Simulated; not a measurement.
# Cl2Cs2H2, r2SCAN: a self-consistent calculation at fixed positions

Program: an electronic-structure code (development build), plane waves with its own PAW datasets. The cell is a known structure type with other elements put in, at an estimated volume. It was generated, and needn't be a real material.

## Input

Lengths are in Å, energies in eV and positions fractional. Keys for the starting density, mixing and convergence are left out.

```yaml
crystal:
  lattice:
    - [4.646143, 0.0, 0.0]
    - [0.0, 4.646143, 0.0]
    - [0.0, 0.0, 7.653341]
  atoms:
    - { symbol: Cl, position: [0.25, 0.25, 0.6526] }
    - { symbol: Cl, position: [0.75, 0.75, 0.3474] }
    - { symbol: Cs, position: [0.25, 0.25, 0.2091] }
    - { symbol: Cs, position: [0.75, 0.75, 0.7909] }
    - { symbol: H, position: [0.75, 0.25, 0.0] }
    - { symbol: H, position: [0.25, 0.75, 0.0] }
kpoints:
  mp_grid: { grid: [4, 4, 3], shift: [0.0, 0.0, 0.0] }
magnetization:
  spin_polarized: false
scf:
  occupations: { method: fermi_dirac }
  lower_state_search: "off"
hamiltonian:
  pseudopotentials: { kind: paw }
  xc: r2scan
basis:
  ecutwfc: 500
```

## Result

- Free energy: -13572.9453 eV per cell, -2262.1575 eV per atom (its zero depends on the PAW datasets)
- Energy extrapolated to zero smearing: -13572.8325 eV per cell
- Valence electrons: 34
- k-points at the start of the run: 12
- Spin: not polarised

Electrons near each atom are the smooth valence density's integral over a sphere (radii in Å: Cl 1.28, Cs 1.40, H 0.66). The spheres may overlap, only waves up to 11 Å⁻¹ are summed, and the values aren't ionic charges.

| Atom | Electrons |
|---|---|
| Cl 1 | 6.13 |
| Cl 2 | 6.13 |
| Cs 3 | 6.68 |
| Cs 4 | 6.68 |
| H 5 | 0.50 |
| H 6 | 0.50 |

Long-wave Fourier components of the smooth valence density, as its integral over the cell times exp(-iG·r), in electrons:

| h k l | d, Å | Re | Im |
|---|---|---|---|
| 0 0 1 | 7.653 | -1.78 | 0.00 |
| 0 1 1 | 3.972 | -1.03 | 0.00 |
| 0 1 -1 | 3.972 | 1.03 | 0.00 |
| 1 0 1 | 3.972 | -1.03 | 0.00 |
| 1 0 -1 | 3.972 | 1.03 | 0.00 |
| 0 0 2 | 3.827 | -9.34 | 0.00 |
| 1 1 0 | 3.285 | -13.6 | 0.00 |
| 1 -1 0 | 3.285 | 13.6 | 0.00 |
| 1 1 1 | 3.019 | 3.78 | 0.00 |
| 1 1 -1 | 3.019 | 3.78 | 0.00 |
| 1 -1 1 | 3.019 | -3.78 | 0.00 |
| 1 -1 -1 | 3.019 | -3.78 | 0.00 |
| 0 1 2 | 2.954 | -9.33 | 0.00 |
| 0 1 -2 | 2.954 | 9.33 | 0.00 |

This state isn't known to be the ground state.
